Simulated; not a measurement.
# Pr2Ba2Te8, PBE: a self-consistent calculation at fixed positions

Program: an electronic-structure code (development build), plane waves with its own PAW datasets. The cell is a known structure type with other elements put in, then strained and with its atoms displaced. It was generated, and needn't be a real material.

## Input

Lengths are in Å, energies in eV and positions fractional. Keys for the starting density, mixing and convergence are left out.

```yaml
crystal:
  lattice:
    - [-0.106074, 6.1855, -0.098617]
    - [5.000363, -3.274084, 6.194355]
    - [5.204423, 3.100176, -6.177972]
  atoms:
    - { symbol: Pr, position: [0.348018, 0.485963, 0.788774] }
    - { symbol: Pr, position: [0.639855, 0.509802, 0.24289] }
    - { symbol: Ba, position: [0.084968, 0.896649, 0.694703] }
    - { symbol: Ba, position: [0.923006, 0.109671, 0.302614] }
    - { symbol: Te, position: [0.385058, 0.238796, 0.960901] }
    - { symbol: Te, position: [0.114726, 0.779249, 0.057361] }
    - { symbol: Te, position: [0.601128, 0.773496, 0.050375] }
    - { symbol: Te, position: [0.883237, 0.228009, 0.958208] }
    - { symbol: Te, position: [0.848041, 0.425669, 0.654862] }
    - { symbol: Te, position: [0.095582, 0.558216, 0.356809] }
    - { symbol: Te, position: [0.371742, 0.213608, 0.437866] }
    - { symbol: Te, position: [0.599752, 0.772624, 0.543486] }
kpoints:
  mp_grid: { grid: [4, 3, 3], shift: [0.5, 0.0, 0.5] }
magnetization:
  spin_polarized: false
scf:
  occupations: { method: fermi_dirac }
  lower_state_search: "off"
hamiltonian:
  pseudopotentials: { kind: paw }
  xc: pbe
basis:
  ecutwfc: 420
```

## Result

- Free energy: -81620.7312 eV per cell, -6801.7276 eV per atom (its zero depends on the PAW datasets)
- Energy extrapolated to zero smearing: -81620.3321 eV per cell
- Valence electrons: 174
- k-points at the start of the run: 18
- Spin: not polarised

Electrons near each atom are the smooth valence density's integral over a sphere (radii in Å: Pr 1.40, Ba 1.40, Te 1.40). The spheres may overlap, only waves up to 11 Å⁻¹ are summed, and the values aren't ionic charges.

| Atom | Electrons |
|---|---|
| Pr 1 | 10.42 |
| Pr 2 | 10.44 |
| Ba 3 | 7.39 |
| Ba 4 | 7.43 |
| Te 5 | 14.17 |
| Te 6 | 14.13 |
| Te 7 | 14.13 |
| Te 8 | 14.15 |
| Te 9 | 14.13 |
| Te 10 | 14.15 |
| Te 11 | 14.24 |
| Te 12 | 14.24 |

Long-wave Fourier components of the smooth valence density, as its integral over the cell times exp(-iG·r), in electrons:

| h k l | d, Å | Re | Im |
|---|---|---|---|
| 0 0 1 | 7.938 | 8.59 | -3.75 |
| 0 1 0 | 7.750 | -22.7 | -1.91 |
| 0 1 -1 | 6.135 | 1.54 | -0.25 |
| 1 -1 1 | 5.591 | -0.63 | 2.19 |
| 1 0 0 | 5.451 | -1.99 | 0.04 |
| 1 -1 0 | 5.369 | 6.91 | -1.44 |
| 1 0 1 | 5.205 | 1.01 | -3.23 |
| 0 1 1 | 5.099 | 19.0 | -2.36 |
| 1 -2 1 | 4.070 | -11.9 | -0.81 |
| 1 -1 2 | 4.048 | -2.68 | 7.43 |
| 1 0 -1 | 4.011 | 3.51 | -0.73 |
| 0 0 2 | 3.969 | 26.8 | 2.31 |
| 1 1 0 | 3.895 | -6.41 | -4.69 |
| 0 2 0 | 3.875 | -32.5 | 2.68 |

This state isn't known to be the ground state.
